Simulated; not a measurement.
# SeHo, r2SCAN: a self-consistent calculation at fixed positions

Program: an electronic-structure code (development build), plane waves with its own PAW datasets. The cell is strained, with displaced atoms. It was generated, and needn't be a real material.

## Input

Lengths are in Å, energies in eV and positions fractional. Keys for the starting density, mixing and convergence are left out.

```yaml
crystal:
  lattice:
    - [0.019379, 2.916692, 2.914277]
    - [2.898976, 0.003641, 2.930014]
    - [2.904377, 2.937831, -0.00176]
  atoms:
    - { symbol: Se, position: [0.508292, 0.480561, 0.502911] }
    - { symbol: Ho, position: [0.983912, 0.968942, 0.031921] }
kpoints:
  mp_grid: { grid: [5, 5, 5], shift: [0.5, 0.0, 0.0] }
magnetization:
  spin_polarized: false
scf:
  occupations: { method: gaussian, width: 0.2171 }
  lower_state_search: standard
hamiltonian:
  pseudopotentials: { kind: paw }
  xc: r2scan
basis:
  ecutwfc: 500
```

## Result

- Free energy: -16810.5620 eV per cell, -8405.2810 eV per atom (its zero depends on the PAW datasets)
- Energy extrapolated to zero smearing: -16810.3957 eV per cell
- Valence electrons: 37
- k-points at the start of the run: 63
- Spin: not polarised

Electrons near each atom are the smooth valence density's integral over a sphere (radii in Å: Se 1.40, Ho 1.40). The spheres may overlap, only waves up to 11 Å⁻¹ are summed, and the values aren't ionic charges.

| Atom | Electrons |
|---|---|
| Se 1 | 15.24 |
| Ho 2 | 18.95 |

Long-wave Fourier components of the smooth valence density, as its integral over the cell times exp(-iG·r), in electrons:

| h k l | d, Å | Re | Im |
|---|---|---|---|
| 0 0 1 | 3.375 | 2.57 | -2.71 |
| 1 1 1 | 3.372 | 2.81 | 0.79 |
| 0 1 0 | 3.366 | 2.67 | 1.41 |
| 1 0 0 | 3.342 | 2.79 | 2.09 |
| 1 0 1 | 2.925 | 24.1 | -2.09 |
| 1 1 0 | 2.923 | 23.5 | 4.66 |
| 0 1 1 | 2.892 | 23.9 | 1.04 |
| 0 1 -1 | 2.074 | 17.1 | 4.93 |
| 1 1 2 | 2.065 | 17.8 | -0.76 |
| 2 1 1 | 2.062 | 17.6 | 1.91 |
| 1 2 1 | 2.061 | 17.2 | 4.18 |
| 1 0 -1 | 2.051 | 17.2 | 2.62 |
| 1 -1 0 | 2.048 | 17.5 | -2.29 |
| 1 0 2 | 1.768 | 0.94 | -1.79 |

This state isn't known to be the ground state.
